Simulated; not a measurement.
# Er3Ge2NiAl3, PBE: a self-consistent calculation at fixed positions

Program: an electronic-structure code (development build), plane waves with its own PAW datasets. The cell is strained, with displaced atoms. It was generated, and needn't be a real material.

## Input

Lengths are in Å, energies in eV and positions fractional. Keys for the starting density, mixing and convergence are left out.

```yaml
crystal:
  lattice:
    - [7.140322, -0.082976, -0.128551]
    - [-3.64202, 6.137557, 0.367415]
    - [-0.078003, 0.212397, 4.145521]
  atoms:
    - { symbol: Er, position: [0.982358, 0.3892, 0.566262] }
    - { symbol: Er, position: [0.397702, 0.996515, 0.546016] }
    - { symbol: Er, position: [0.549345, 0.582041, 0.487078] }
    - { symbol: Ge, position: [0.673278, 0.384498, 0.985918] }
    - { symbol: Ge, position: [0.331325, 0.653159, 0.957598] }
    - { symbol: Ni, position: [0.94228, 0.955354, 0.526467] }
    - { symbol: Al, position: [0.729751, 0.958951, 0.055776] }
    - { symbol: Al, position: [0.196054, 0.202235, 0.007452] }
    - { symbol: Al, position: [0.971126, 0.760907, 0.990728] }
kpoints:
  mp_grid: { grid: [3, 3, 4], shift: [0.5, 0.0, 0.5] }
magnetization:
  spin_polarized: false
scf:
  occupations: { method: fermi_dirac }
  lower_state_search: "off"
hamiltonian:
  pseudopotentials: { kind: paw }
  xc: pbe
basis:
  ecutwfc: 420
```

## Result

- Free energy: -52304.7243 eV per cell, -5811.6360 eV per atom (its zero depends on the PAW datasets)
- Energy extrapolated to zero smearing: -52303.8942 eV per cell
- Valence electrons: 121
- k-points at the start of the run: 18
- Spin: not polarised

Electrons near each atom are the smooth valence density's integral over a sphere (radii in Å: Er 1.40, Ge 1.40, Ni 1.38, Al 1.40). The spheres may overlap, only waves up to 11 Å⁻¹ are summed, and the values aren't ionic charges.

| Atom | Electrons |
|---|---|
| Er 1 | 20.03 |
| Er 2 | 20.04 |
| Er 3 | 20.20 |
| Ge 4 | 13.11 |
| Ge 5 | 13.19 |
| Ni 6 | 17.75 |
| Al 7 | 2.18 |
| Al 8 | 2.03 |
| Al 9 | 2.23 |

Long-wave Fourier components of the smooth valence density, as its integral over the cell times exp(-iG·r), in electrons:

| h k l | d, Å | Re | Im |
|---|---|---|---|
| 1 -1 0 | 6.208 | -1.99 | 4.04 |
| 1 0 0 | 6.097 | -8.72 | 3.05 |
| 0 1 0 | 6.072 | -10.3 | 4.81 |
| 0 0 1 | 4.128 | -38.8 | 16.7 |
| 0 1 1 | 3.585 | -14.4 | -0.76 |
| 1 -1 -1 | 3.575 | -9.08 | 4.91 |
| 2 -1 0 | 3.568 | 8.68 | 30.9 |
| 1 -2 0 | 3.552 | 12.7 | -32.1 |
| 1 1 0 | 3.490 | 18.2 | -25.8 |
| 1 0 1 | 3.451 | -5.98 | 2.72 |
| 1 0 -1 | 3.386 | -12.7 | -6.32 |
| 1 -1 1 | 3.315 | -13.1 | -13.7 |
| 0 1 -1 | 3.265 | -18.6 | -1.72 |
| 2 -2 0 | 3.104 | 22.4 | 5.33 |

This state isn't known to be the ground state.
